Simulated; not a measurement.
# Sm2Zn4, a composed functional +U: a self-consistent calculation at fixed positions

Program: an electronic-structure code (development build), plane waves with its own PAW datasets. The cell is strained, with displaced atoms. It was generated, and needn't be a real material.

## Input

Lengths are in Å, energies in eV and positions fractional. Keys for the starting density, mixing and convergence are left out.

```yaml
crystal:
  lattice:
    - [-2.289647, 3.602541, 3.783278]
    - [4.437964, -0.02753, -0.058286]
    - [2.245503, 3.69424, -3.897936]
  atoms:
    - { symbol: Sm, position: [0.791676, 0.52161, 0.728446] }
    - { symbol: Sm, position: [0.215842, 0.459014, 0.283421] }
    - { symbol: Zn, position: [0.22266, 0.170451, 0.876343] }
    - { symbol: Zn, position: [0.63029, 0.174133, 0.273544] }
    - { symbol: Zn, position: [0.783142, 0.834001, 0.108605] }
    - { symbol: Zn, position: [0.385787, 0.841598, 0.722534] }
kpoints:
  mp_grid: { grid: [4, 5, 4], shift: [0.5, 0.5, 0.5] }
magnetization:
  spin_polarized: false
scf:
  occupations: { method: methfessel_paxton, width: 0.041 }
hamiltonian:
  pseudopotentials: { kind: paw }
  xc: { exchange: { pbe: 0.8, rpw86: 0.2 }, correlation: pbe }
  hubbard:
    projectors: all-electron-ortho-atomic
    sites: [{ species: Zn, l: d, u_eff: 5.15 }]
basis:
  ecutwfc: 420
```

## Result

- Free energy: -29805.2561 eV per cell, -4967.5427 eV per atom (its zero depends on the PAW datasets)
- Energy extrapolated to zero smearing: -29805.2574 eV per cell
- Valence electrons: 80
- k-points at the start of the run: 40
- Spin: not polarised

Electrons near each atom are the smooth valence density's integral over a sphere (radii in Å: Sm 1.40, Zn 1.40). The spheres may overlap, only waves up to 11 Å⁻¹ are summed, and the values aren't ionic charges.

| Atom | Electrons |
|---|---|
| Sm 1 | 13.75 |
| Sm 2 | 13.75 |
| Zn 3 | 11.39 |
| Zn 4 | 11.36 |
| Zn 5 | 11.39 |
| Zn 6 | 11.37 |

Eigenvalues of the Hubbard occupation matrices (for one spin):

- Zn 3 3d: 1.00 1.00 1.00 1.00 1.00
- Zn 4 3d: 1.00 1.00 1.00 1.00 1.00
- Zn 5 3d: 0.99 1.00 1.00 1.00 1.00
- Zn 6 3d: 1.00 1.00 1.00 1.00 1.00

Long-wave Fourier components of the smooth valence density, as its integral over the cell times exp(-iG·r), in electrons:

| h k l | d, Å | Re | Im |
|---|---|---|---|
| 0 0 1 | 5.354 | 8.07 | 0.88 |
| 1 0 0 | 5.187 | -5.23 | 0.56 |
| 1 -1 -1 | 3.878 | -3.30 | 0.39 |
| 1 -1 0 | 3.812 | -1.17 | 0.02 |
| 1 0 -1 | 3.809 | -1.19 | 1.61 |
| 0 1 0 | 3.791 | -1.74 | -1.88 |
| 0 1 1 | 3.769 | -0.25 | 1.25 |
| 1 0 1 | 3.647 | 9.45 | 1.11 |
| 1 -1 -2 | 2.732 | 15.8 | -0.07 |
| 2 -1 -1 | 2.703 | -13.6 | 0.99 |
| 0 1 -1 | 2.687 | 14.3 | -0.01 |
| 0 0 2 | 2.677 | -27.7 | 0.86 |
| 1 -1 1 | 2.664 | 27.6 | -1.23 |
| 0 1 2 | 2.663 | 26.3 | 1.04 |

This state isn't known to be the ground state.
